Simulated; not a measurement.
# PdCoO2, r2SCAN: a self-consistent calculation at fixed positions

Program: an electronic-structure code (development build), plane waves with its own PAW datasets. The cell matches entry 4515175 of the Crystallography Open Database, at 1.026 times its volume per atom.

## Input

Lengths are in Å, energies in eV and positions fractional. Keys for the starting density, mixing and convergence are left out.

```yaml
crystal:
  lattice:
    - [1.434835, 2.485205, 0.0]
    - [-1.434835, 2.485205, 0.0]
    - [0.0, -1.656803, 6.011681]
  atoms:
    - { symbol: Pd, position: [0.0, 0.0, 0.0] }
    - { symbol: Co, position: [0.5, 0.5, 0.5] }
    - { symbol: O, position: [0.11215, 0.11215, 0.33645] }
    - { symbol: O, position: [0.88785, 0.88785, 0.66355] }
kpoints:
  mp_grid: { grid: [7, 7, 3], shift: [0.0, 0.0, 0.5] }
magnetization:
  spin_polarized: false
scf:
  occupations: { method: fermi_dirac, width: 0.0248 }
  lower_state_search: "off"
hamiltonian:
  pseudopotentials: { kind: paw }
  xc: r2scan
basis:
  ecutwfc: 500
```

## Result

- Free energy: -13253.4462 eV per cell, -3313.3615 eV per atom (its zero depends on the PAW datasets)
- Energy extrapolated to zero smearing: -13253.4425 eV per cell
- Valence electrons: 47
- k-points at the start of the run: 44
- Spin: not polarised

Electrons near each atom are the smooth valence density's integral over a sphere (radii in Å: Pd 1.40, Co 1.39, O 0.95). The spheres may overlap, only waves up to 11 Å⁻¹ are summed, and the values aren't ionic charges.

| Atom | Electrons |
|---|---|
| Pd 1 | 17.33 |
| Co 2 | 17.69 |
| O 3 | 5.74 |
| O 4 | 5.74 |

Long-wave Fourier components of the smooth valence density, as its integral over the cell times exp(-iG·r), in electrons:

| h k l | d, Å | Re | Im |
|---|---|---|---|
| 0 0 1 | 6.012 | -5.29 | 0.00 |
| 0 0 2 | 3.006 | 20.0 | 0.00 |
| 0 1 0 | 2.462 | 4.23 | 0.00 |
| 1 0 0 | 2.462 | 4.23 | 0.00 |
| 1 1 -1 | 2.462 | 4.23 | 0.00 |
| 1 0 -1 | 2.396 | 21.5 | 0.00 |
| 0 1 -1 | 2.396 | 21.5 | 0.00 |
| 1 1 0 | 2.396 | 21.5 | 0.00 |
| 1 0 1 | 2.176 | 12.2 | 0.00 |
| 0 1 1 | 2.176 | 12.2 | 0.00 |
| 1 1 -2 | 2.176 | 12.2 | 0.00 |
| 1 0 -2 | 2.046 | -7.79 | 0.00 |
| 0 1 -2 | 2.046 | -7.79 | 0.00 |
| 1 1 1 | 2.046 | -7.79 | 0.00 |

This state isn't known to be the ground state.
